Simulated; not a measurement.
# Bi4Al4As6, a composed functional: a self-consistent calculation at fixed positions

Program: an electronic-structure code (development build), plane waves with its own PAW datasets. The cell is a known structure type with other elements put in, then strained and with its atoms displaced. It was generated, and needn't be a real material.

## Input

Lengths are in Å, energies in eV and positions fractional. Keys for the starting density, mixing and convergence are left out.

```yaml
crystal:
  lattice:
    - [-0.026592, 3.960752, 0.046868]
    - [8.937495, -2.041123, -0.052072]
    - [-3.071779, 1.887117, -9.690616]
  atoms:
    - { symbol: Bi, position: [0.499947, 0.970291, 0.832401] }
    - { symbol: Bi, position: [0.453353, 0.975663, 0.186944] }
    - { symbol: Al, position: [0.14269, 0.630511, 0.455639] }
    - { symbol: Al, position: [0.879709, 0.369343, 0.512355] }
    - { symbol: As, position: [0.399813, 0.619133, 0.709123] }
    - { symbol: As, position: [0.540556, 0.388902, 0.329407] }
    - { symbol: As, position: [0.141234, 0.919594, 0.601169] }
    - { symbol: As, position: [0.841296, 0.059719, 0.381565] }
    - { symbol: As, position: [0.245159, 0.690417, 0.191674] }
    - { symbol: As, position: [0.703253, 0.296821, 0.794702] }
    - { symbol: Bi, position: [0.899982, 0.661871, 0.941184] }
    - { symbol: Bi, position: [0.172008, 0.349767, 0.04557] }
    - { symbol: Al, position: [0.617415, 0.752882, 0.442148] }
    - { symbol: Al, position: [0.360884, 0.288479, 0.59276] }
kpoints:
  mp_grid: { grid: [5, 2, 2], shift: [0.5, 0.5, 0.5] }
magnetization:
  spin_polarized: false
scf:
  occupations: { method: fermi_dirac }
  lower_state_search: "off"
hamiltonian:
  pseudopotentials: { kind: paw }
  xc:
    exchange: { pbe: { weight: 1.0, kappa: 1.011, mu: 0.2056 } }
    correlation: pbe
basis:
  ecutwfc: 420
```

## Result

- Free energy: -80759.5300 eV per cell, -5768.5379 eV per atom (its zero depends on the PAW datasets)
- Energy extrapolated to zero smearing: -80759.4036 eV per cell
- Valence electrons: 162
- k-points at the start of the run: 10
- Spin: not polarised

Electrons near each atom are the smooth valence density's integral over a sphere (radii in Å: Bi 1.40, Al 1.40, As 1.40). The spheres may overlap, only waves up to 11 Å⁻¹ are summed, and the values aren't ionic charges.

| Atom | Electrons |
|---|---|
| Bi 1 | 12.72 |
| Bi 2 | 12.92 |
| Al 3 | 2.44 |
| Al 4 | 2.36 |
| As 5 | 13.85 |
| As 6 | 13.83 |
| As 7 | 13.94 |
| As 8 | 13.98 |
| As 9 | 13.97 |
| As 10 | 13.82 |
| Bi 11 | 12.72 |
| Bi 12 | 12.65 |
| Al 13 | 2.30 |
| Al 14 | 2.18 |

Long-wave Fourier components of the smooth valence density, as its integral over the cell times exp(-iG·r), in electrons:

| h k l | d, Å | Re | Im |
|---|---|---|---|
| 0 0 1 | 9.722 | 5.54 | 0.83 |
| 0 1 0 | 8.520 | 2.85 | 7.07 |
| 0 1 -1 | 7.631 | -9.21 | 5.43 |
| 0 1 1 | 5.631 | -17.4 | 0.80 |
| 0 1 -2 | 4.895 | -22.2 | -2.53 |
| 0 0 2 | 4.861 | -24.3 | 6.56 |
| 0 2 -1 | 4.414 | -16.6 | 3.71 |
| 0 2 0 | 4.260 | 8.56 | 8.53 |
| 1 0 0 | 3.833 | -16.7 | -9.52 |
| 1 -1 1 | 3.832 | -7.93 | -1.79 |
| 0 2 -2 | 3.815 | -7.69 | 0.03 |
| 1 -1 0 | 3.767 | -21.8 | -0.70 |
| 0 1 2 | 3.767 | 20.3 | -2.53 |
| 1 0 1 | 3.704 | -7.23 | -5.59 |

This state isn't known to be the ground state.
